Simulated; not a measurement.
# NbN, a composed functional: a self-consistent calculation at fixed positions

Program: an electronic-structure code (development build), plane waves with its own PAW datasets. The cell is a known structure type with other elements put in, at an estimated volume. It was generated, and needn't be a real material.

## Input

Lengths are in Å, energies in eV and positions fractional. Keys for the starting density, mixing and convergence are left out.

```yaml
crystal:
  lattice:
    - [0.0, 2.25068, 2.25068]
    - [2.25068, 0.0, 2.25068]
    - [2.25068, 2.25068, 0.0]
  atoms:
    - { symbol: Nb, position: [0.0, 0.0, 0.0], spin: 1.0 }
    - { symbol: "N", position: [0.5, 0.5, 0.5] }
kpoints:
  mp_grid: { grid: [4, 4, 4], shift: [0, 0, 0] }
magnetization:
  spin_polarized: true
scf:
  occupations: { method: cold, width: 0.2083 }
hamiltonian:
  pseudopotentials: { kind: paw }
  xc:
    exchange: pbe
    correlation: pbe
    exx: [{ coeff: 0.365, omega: 1.059 }, { coeff: 0.126 }]
basis:
  ecutwfc: 420
```

## Result

The hybrid ran on the mesh above. Its free energy and density were then corrected to a 7×7×7 mesh, by adding the change that a PBE run showed between the two meshes.

- Free energy: -4940.7808 eV per cell, -2470.3904 eV per atom (its zero depends on the PAW datasets)
- Valence electrons: 18
- k-points at the start of the run: 8
- Spin: collinear
- Total spin moment of the cell: about 0.1 μB

Electrons near each atom are the smooth valence density's integral over a sphere (radii in Å: Nb 1.40, N 1.02). The spheres may overlap, only waves up to 11 Å⁻¹ are summed, and the values aren't ionic charges. The spin moments are the program's own, from other spheres that don't overlap.

| Atom | Electrons | Spin moment, μB |
|---|---|---|
| Nb 1 | 11.48 | 0.04 |
| N 2 | 5.01 | 0.03 |

Long-wave Fourier components of the smooth valence density, as its integral over the cell times exp(-iG·r), in electrons:

| h k l | d, Å | Re | Im |
|---|---|---|---|
| 0 0 1 | 2.599 | 2.65 | 0.00 |
| 0 1 0 | 2.599 | 2.65 | 0.00 |
| 1 0 0 | 2.599 | 2.65 | 0.00 |
| 1 1 1 | 2.599 | 2.65 | 0.00 |
| 0 1 1 | 2.251 | 7.02 | 0.00 |
| 1 0 1 | 2.251 | 7.02 | 0.00 |
| 1 1 0 | 2.251 | 7.02 | 0.00 |
| 0 1 -1 | 1.591 | 3.36 | 0.00 |
| 1 0 -1 | 1.591 | 3.36 | 0.00 |
| 1 1 2 | 1.591 | 3.36 | 0.00 |
| 1 2 1 | 1.591 | 3.36 | 0.00 |
| 1 -1 0 | 1.591 | 3.36 | 0.00 |
| 2 1 1 | 1.591 | 3.36 | 0.00 |
| 0 1 2 | 1.357 | 0.52 | 0.00 |

This state isn't known to be the ground state.
